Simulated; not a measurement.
# Tl3Ca3Pb3, BLYP: a self-consistent calculation at fixed positions

Program: an electronic-structure code (development build), plane waves with its own PAW datasets. The cell is a known structure type with other elements put in, at an estimated volume. It was generated, and needn't be a real material.

## Input

Lengths are in Å, energies in eV and positions fractional. Keys for the starting density, mixing and convergence are left out.

```yaml
crystal:
  lattice:
    - [8.326815, 0.0, 0.0]
    - [-4.163407, 7.211234, 0.0]
    - [0.0, 0.0, 4.121481]
  atoms:
    - { symbol: Tl, position: [0.3333, 0.6667, 0.0] }
    - { symbol: Tl, position: [0.6667, 0.3333, 0.0] }
    - { symbol: Ca, position: [0.605, 0.0, 0.5] }
    - { symbol: Ca, position: [0.395, 0.395, 0.5] }
    - { symbol: Ca, position: [0.0, 0.605, 0.5] }
    - { symbol: Pb, position: [0.26, 0.0, 0.0] }
    - { symbol: Pb, position: [0.74, 0.74, 0.0] }
    - { symbol: Pb, position: [0.0, 0.26, 0.0] }
    - { symbol: Tl, position: [0.0, 0.0, 0.5] }
kpoints:
  mp_grid: { grid: [3, 3, 5], shift: [0.0, 0.0, 0.0] }
magnetization:
  spin_polarized: false
scf:
  occupations: { method: fermi_dirac }
  lower_state_search: "off"
hamiltonian:
  pseudopotentials: { kind: paw }
  xc: blyp
basis:
  ecutwfc: 420
```

## Result

- Free energy: -75689.2458 eV per cell, -8409.9162 eV per atom (its zero depends on the PAW datasets)
- Energy extrapolated to zero smearing: -75689.1686 eV per cell
- Valence electrons: 111
- k-points at the start of the run: 12
- Spin: not polarised

Electrons near each atom are the smooth valence density's integral over a sphere (radii in Å: Tl 1.40, Ca 1.40, Pb 1.40). The spheres may overlap, only waves up to 11 Å⁻¹ are summed, and the values aren't ionic charges.

| Atom | Electrons |
|---|---|
| Tl 1 | 11.44 |
| Tl 2 | 11.44 |
| Ca 3 | 8.43 |
| Ca 4 | 8.43 |
| Ca 5 | 8.43 |
| Pb 6 | 12.16 |
| Pb 7 | 12.16 |
| Pb 8 | 12.16 |
| Tl 9 | 11.53 |

Long-wave Fourier components of the smooth valence density, as its integral over the cell times exp(-iG·r), in electrons:

| h k l | d, Å | Re | Im |
|---|---|---|---|
| 0 1 0 | 7.211 | 5.72 | 0.00 |
| 1 0 0 | 7.211 | 5.72 | 0.00 |
| 1 -1 0 | 7.211 | 5.71 | 0.00 |
| 1 1 0 | 4.163 | 7.21 | -5.59 |
| 1 -2 0 | 4.163 | 7.21 | -5.59 |
| 2 -1 0 | 4.163 | 7.21 | 5.59 |
| 0 0 1 | 4.122 | 17.6 | 0.00 |
| 0 2 0 | 3.606 | 0.74 | 0.00 |
| 2 0 0 | 3.606 | 0.74 | 0.00 |
| 2 -2 0 | 3.606 | 0.76 | 0.00 |
| 0 1 1 | 3.578 | -4.96 | 0.00 |
| 0 1 -1 | 3.578 | -4.96 | 0.00 |
| 1 0 1 | 3.578 | -4.96 | 0.00 |
| 1 0 -1 | 3.578 | -4.96 | 0.00 |

This state isn't known to be the ground state.
